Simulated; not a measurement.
# SnMnF6, r2SCAN +U: a self-consistent calculation at fixed positions

Program: an electronic-structure code (development build), plane waves with its own PAW datasets. The cell is strained, with displaced atoms. It was generated, and needn't be a real material.

## Input

Lengths are in Å, energies in eV and positions fractional. Keys for the starting density, mixing and convergence are left out.

```yaml
crystal:
  lattice:
    - [2.628191, 4.889421, 0.030057]
    - [-2.687381, 4.923594, 0.045734]
    - [0.006076, -3.232892, 4.891106]
  atoms:
    - { symbol: Sn, position: [0.962444, 0.032853, 0.995205] }
    - { symbol: Mn, position: [0.455736, 0.530244, 0.537841] }
    - { symbol: F, position: [0.436921, 0.804637, 0.28759] }
    - { symbol: F, position: [0.023166, 0.427438, 0.267715] }
    - { symbol: F, position: [0.770866, 0.044928, 0.225735] }
    - { symbol: F, position: [0.563381, 0.229747, 0.771687] }
    - { symbol: F, position: [0.009833, 0.563892, 0.767344] }
    - { symbol: F, position: [0.162517, 0.977665, 0.735161] }
kpoints:
  mp_grid: { grid: [4, 4, 4], shift: [0.0, 0.5, 0.5] }
magnetization:
  spin_polarized: true
scf:
  occupations: { method: fermi_dirac, width: 0.0149 }
hamiltonian:
  pseudopotentials: { kind: paw }
  xc: r2scan
  hubbard:
    projectors: all-electron-ortho-atomic
    sites: [{ species: Mn, l: d, u: 4.5, j: 0.91 }]
basis:
  ecutwfc: 500
```

## Result

- Free energy: -14802.5726 eV per cell, -1850.3216 eV per atom (its zero depends on the PAW datasets)
- Energy extrapolated to zero smearing: -14802.5726 eV per cell
- Valence electrons: 71
- k-points at the start of the run: 32
- Spin: collinear
- Total spin moment of the cell: about 5.0 μB

Electrons near each atom are the smooth valence density's integral over a sphere (radii in Å: Sn 1.40, Mn 1.40, F 0.96). The spheres may overlap, only waves up to 11 Å⁻¹ are summed, and the values aren't ionic charges. The spin moments are the program's own, from other spheres that don't overlap.

| Atom | Electrons | Spin moment, μB |
|---|---|---|
| Sn 1 | 12.16 | 0.00 |
| Mn 2 | 13.32 | 4.41 |
| F 3 | 6.63 | 0.00 |
| F 4 | 6.68 | 0.01 |
| F 5 | 6.69 | 0.00 |
| F 6 | 6.74 | 0.01 |
| F 7 | 6.64 | 0.00 |
| F 8 | 6.69 | 0.01 |

Eigenvalues of the Hubbard occupation matrices (spin up; spin down):

- Mn 2 3d: 0.99 1.00 1.00 1.00 1.00; 0.01 0.01 0.01 0.03 0.04

Long-wave Fourier components of the smooth valence density, as its integral over the cell times exp(-iG·r), in electrons:

| h k l | d, Å | Re | Im |
|---|---|---|---|
| 0 0 1 | 4.916 | -1.69 | 3.30 |
| 1 1 -1 | 4.634 | 5.52 | -2.86 |
| 0 1 0 | 4.492 | 1.94 | -1.24 |
| 1 0 0 | 4.437 | 3.41 | -1.39 |
| 1 1 0 | 4.114 | 18.2 | 2.87 |
| 0 1 -1 | 3.940 | 16.6 | -2.46 |
| 1 0 -1 | 3.929 | 13.6 | 7.54 |
| 1 1 -2 | 2.926 | 17.3 | 6.55 |
| 0 1 1 | 2.918 | 20.3 | -8.30 |
| 1 0 1 | 2.892 | 23.1 | 6.60 |
| 1 2 -1 | 2.801 | 2.29 | -0.29 |
| 2 1 -1 | 2.770 | 2.13 | 4.56 |
| 1 -1 0 | 2.658 | 1.27 | 8.30 |
| 1 1 1 | 2.545 | -7.11 | 7.67 |

This state isn't known to be the ground state.
